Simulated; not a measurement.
# TlMgO6C2, r2SCAN: a self-consistent calculation at fixed positions

Program: an electronic-structure code (development build), plane waves with its own PAW datasets. The cell is a slab in vacuum. It was generated, and needn't be a real material.

## Input

Lengths are in Å, energies in eV and positions fractional. Keys for the starting density, mixing and convergence are left out.

```yaml
crystal:
  lattice:
    - [4.961996, 0.0, 0.0]
    - [2.486534, 5.721088, 0.0]
    - [0.0, 0.0, 20.55656685]
  atoms:
    - { symbol: Tl, position: [0.212636, 0.373705, 0.53574836] }
    - { symbol: Mg, position: [0.921876, 0.975215, 0.43833964] }
    - { symbol: O, position: [0.765723, 0.712414, 0.45875403] }
    - { symbol: O, position: [0.335062, 0.714752, 0.4581916] }
    - { symbol: O, position: [0.587263, 0.637617, 0.54667992] }
    - { symbol: O, position: [0.517513, 0.206133, 0.41349317] }
    - { symbol: O, position: [0.078698, 0.214707, 0.41587454] }
    - { symbol: O, position: [0.849017, 0.099673, 0.52650842] }
    - { symbol: C, position: [0.561294, 0.693238, 0.48782924] }
    - { symbol: C, position: [0.895231, 0.04024, 0.58650683] }
kpoints:
  mp_grid: { grid: [4, 3, 1], shift: [0.5, 0.5, 0.0] }
magnetization:
  spin_polarized: false
scf:
  occupations: { method: fermi_dirac, width: 0.0804 }
  lower_state_search: "off"
hamiltonian:
  pseudopotentials: { kind: paw }
  xc: r2scan
efield:
  axis: 3
  dipole_correction: true
  amplitude: -0.19
basis:
  ecutwfc: 500
```

## Result

- Free energy: -17288.7457 eV per cell, -1728.8746 eV per atom (its zero depends on the PAW datasets)
- Energy extrapolated to zero smearing: -17288.6694 eV per cell
- Valence electrons: 67
- k-points at the start of the run: 6
- Spin: not polarised

Electrons near each atom are the smooth valence density's integral over a sphere (radii in Å: Tl 1.40, Mg 1.40, O 0.95, C 1.06). The spheres may overlap, only waves up to 11 Å⁻¹ are summed, and the values aren't ionic charges.

| Atom | Electrons |
|---|---|
| Tl 1 | 11.12 |
| Mg 2 | 9.57 |
| O 3 | 6.04 |
| O 4 | 6.02 |
| O 5 | 5.95 |
| O 6 | 5.29 |
| O 7 | 5.30 |
| O 8 | 5.84 |
| C 9 | 6.59 |
| C 10 | 3.93 |

Long-wave Fourier components of the smooth valence density, as its integral over the cell times exp(-iG·r), in electrons:

| h k l | d, Å | Re | Im |
|---|---|---|---|
| 0 0 1 | 20.557 | -62.2 | -5.67 |
| 0 0 2 | 10.278 | 49.3 | 9.69 |
| 0 0 3 | 6.852 | -31.6 | -10.9 |
| 0 1 0 | 5.721 | 4.00 | -2.86 |
| 0 1 1 | 5.512 | -3.64 | -2.55 |
| 0 1 -1 | 5.512 | -2.24 | 5.70 |
| 0 0 4 | 5.139 | 13.4 | 9.15 |
| 0 1 2 | 4.999 | 0.38 | 9.35 |
| 0 1 -2 | 4.999 | -0.08 | -5.94 |
| 1 1 0 | 4.554 | 4.10 | 2.17 |
| 1 0 0 | 4.551 | 4.64 | 3.14 |
| 1 1 1 | 4.446 | -2.99 | -2.28 |
| 1 1 -1 | 4.446 | -4.39 | -1.21 |
| 1 0 1 | 4.443 | -3.75 | -3.57 |

This state isn't known to be the ground state.
